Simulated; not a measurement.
# RhCe2In7, PBE: a self-consistent calculation at fixed positions

Program: an electronic-structure code (development build), plane waves with its own PAW datasets. The cell is a crystal's, with a point defect. It was generated, and needn't be a real material.

## Input

Lengths are in Å, energies in eV and positions fractional. Keys for the starting density, mixing and convergence are left out.

```yaml
crystal:
  lattice:
    - [4.69918, -0.0076, -0.002764]
    - [-0.0076, 4.700511, -0.011227]
    - [-0.007254, -0.029461, 12.350858]
  atoms:
    - { symbol: Rh, position: [0.956072, 0.054439, 0.991549] }
    - { symbol: Ce, position: [0.981046, 0.002818, 0.305414] }
    - { symbol: Ce, position: [0.979404, 0.001112, 0.685712] }
    - { symbol: In, position: [0.954601, 0.514399, 0.502823] }
    - { symbol: In, position: [0.478264, 0.05749, 0.118295] }
    - { symbol: In, position: [0.998619, 0.501489, 0.135088] }
    - { symbol: In, position: [0.490387, 0.006547, 0.883815] }
    - { symbol: In, position: [0.010134, 0.54015, 0.878378] }
    - { symbol: In, position: [0.540105, 0.509291, 0.321311] }
    - { symbol: In, position: [0.499754, 0.48359, 0.69561] }
kpoints:
  mp_grid: { grid: [4, 4, 2], shift: [0.5, 0.0, 0.0] }
magnetization:
  spin_polarized: false
scf:
  occupations: { method: fermi_dirac }
  lower_state_search: "off"
hamiltonian:
  pseudopotentials: { kind: paw }
  xc: pbe
basis:
  ecutwfc: 420
```

## Result

- Free energy: -58741.7789 eV per cell, -5874.1779 eV per atom (its zero depends on the PAW datasets)
- Energy extrapolated to zero smearing: -58741.4902 eV per cell
- Valence electrons: 132
- k-points at the start of the run: 16
- Spin: not polarised

Electrons near each atom are the smooth valence density's integral over a sphere (radii in Å: Rh 1.40, Ce 1.40, In 1.40). The spheres may overlap, only waves up to 11 Å⁻¹ are summed, and the values aren't ionic charges.

| Atom | Electrons |
|---|---|
| Rh 1 | 16.28 |
| Ce 2 | 9.34 |
| Ce 3 | 9.31 |
| In 4 | 11.46 |
| In 5 | 11.50 |
| In 6 | 11.49 |
| In 7 | 11.55 |
| In 8 | 11.50 |
| In 9 | 11.48 |
| In 10 | 11.47 |

Long-wave Fourier components of the smooth valence density, as its integral over the cell times exp(-iG·r), in electrons:

| h k l | d, Å | Re | Im |
|---|---|---|---|
| 0 0 1 | 12.351 | 21.9 | 0.52 |
| 0 0 2 | 6.175 | -1.74 | 2.18 |
| 0 1 0 | 4.700 | -1.81 | -5.80 |
| 1 0 0 | 4.699 | 18.9 | 8.64 |
| 0 1 -1 | 4.400 | 27.6 | -7.43 |
| 1 0 -1 | 4.394 | 2.97 | -2.08 |
| 1 0 1 | 4.390 | 6.80 | -3.10 |
| 0 1 1 | 4.386 | 23.4 | -5.26 |
| 0 0 3 | 4.117 | 7.96 | 2.90 |
| 0 1 -2 | 3.749 | 14.1 | -3.65 |
| 1 0 -2 | 3.742 | 23.4 | 3.89 |
| 1 0 2 | 3.737 | 19.5 | 2.61 |
| 0 1 2 | 3.732 | 3.39 | -2.64 |
| 1 -1 0 | 3.329 | -3.24 | -3.68 |

This state isn't known to be the ground state.
